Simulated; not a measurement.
# Fe2V4O8, r2SCAN: a self-consistent calculation at fixed positions

Program: an electronic-structure code (development build), plane waves with its own PAW datasets. The cell matches entry 9012329 of the Crystallography Open Database, at 0.973 times its volume per atom.

## Input

Lengths are in Å, energies in eV and positions fractional. Keys for the starting density, mixing and convergence are left out.

```yaml
crystal:
  lattice:
    - [0.0, 4.18829681, 4.18829681]
    - [4.18829681, 0.0, 4.18829681]
    - [4.18829681, 4.18829681, 0.0]
  atoms:
    - { symbol: Fe, position: [0.0, 0.0, 0.0] }
    - { symbol: Fe, position: [0.25, 0.25, 0.25] }
    - { symbol: V, position: [0.625, 0.625, 0.625] }
    - { symbol: V, position: [0.125, 0.625, 0.625] }
    - { symbol: V, position: [0.625, 0.625, 0.125] }
    - { symbol: V, position: [0.625, 0.125, 0.625] }
    - { symbol: O, position: [0.386, 0.386, 0.386] }
    - { symbol: O, position: [0.408, 0.864, 0.864] }
    - { symbol: O, position: [0.386, 0.386, 0.842] }
    - { symbol: O, position: [0.864, 0.408, 0.864] }
    - { symbol: O, position: [0.842, 0.386, 0.386] }
    - { symbol: O, position: [0.864, 0.864, 0.864] }
    - { symbol: O, position: [0.386, 0.842, 0.386] }
    - { symbol: O, position: [0.864, 0.864, 0.408] }
kpoints:
  mp_grid: { grid: [4, 4, 4], shift: [0.0, 0.0, 0.0] }
magnetization:
  spin_polarized: false
scf:
  occupations: { method: fermi_dirac }
  lower_state_search: "off"
hamiltonian:
  pseudopotentials: { kind: paw }
  xc: r2scan
basis:
  ecutwfc: 500
```

## Result

- Free energy: -25192.7615 eV per cell, -1799.4830 eV per atom (its zero depends on the PAW datasets)
- Energy extrapolated to zero smearing: -25192.4590 eV per cell
- Valence electrons: 132
- k-points at the start of the run: 8
- Spin: not polarised

Electrons near each atom are the smooth valence density's integral over a sphere (radii in Å: Fe 1.40, V 1.40, O 0.95). The spheres may overlap, only waves up to 11 Å⁻¹ are summed, and the values aren't ionic charges.

| Atom | Electrons |
|---|---|
| Fe 1 | 15.85 |
| Fe 2 | 15.85 |
| V 3 | 12.90 |
| V 4 | 12.90 |
| V 5 | 12.90 |
| V 6 | 12.90 |
| O 7 | 5.78 |
| O 8 | 5.78 |
| O 9 | 5.78 |
| O 10 | 5.78 |
| O 11 | 5.78 |
| O 12 | 5.78 |
| O 13 | 5.78 |
| O 14 | 5.78 |

Long-wave Fourier components of the smooth valence density, as its integral over the cell times exp(-iG·r), in electrons:

| h k l | d, Å | Re | Im |
|---|---|---|---|
| 0 1 0 | 4.836 | -4.35 | 4.35 |
| 1 0 0 | 4.836 | -4.35 | 4.35 |
| 1 1 1 | 4.836 | -4.35 | -4.35 |
| 0 0 1 | 4.836 | -4.35 | 4.35 |
| 1 2 1 | 2.962 | 23.3 | 0.00 |
| 1 -1 0 | 2.962 | 23.3 | 0.00 |
| 2 1 1 | 2.962 | 23.3 | 0.00 |
| 0 1 -1 | 2.962 | 23.3 | 0.00 |
| 1 0 -1 | 2.962 | 23.3 | 0.00 |
| 1 1 2 | 2.962 | 23.3 | 0.00 |
| 0 2 1 | 2.526 | 19.7 | 19.7 |
| 1 2 0 | 2.526 | 19.7 | 19.7 |
| 1 -1 1 | 2.526 | 19.7 | -19.7 |
| 1 -1 -1 | 2.526 | 19.7 | 19.7 |

This state isn't known to be the ground state.
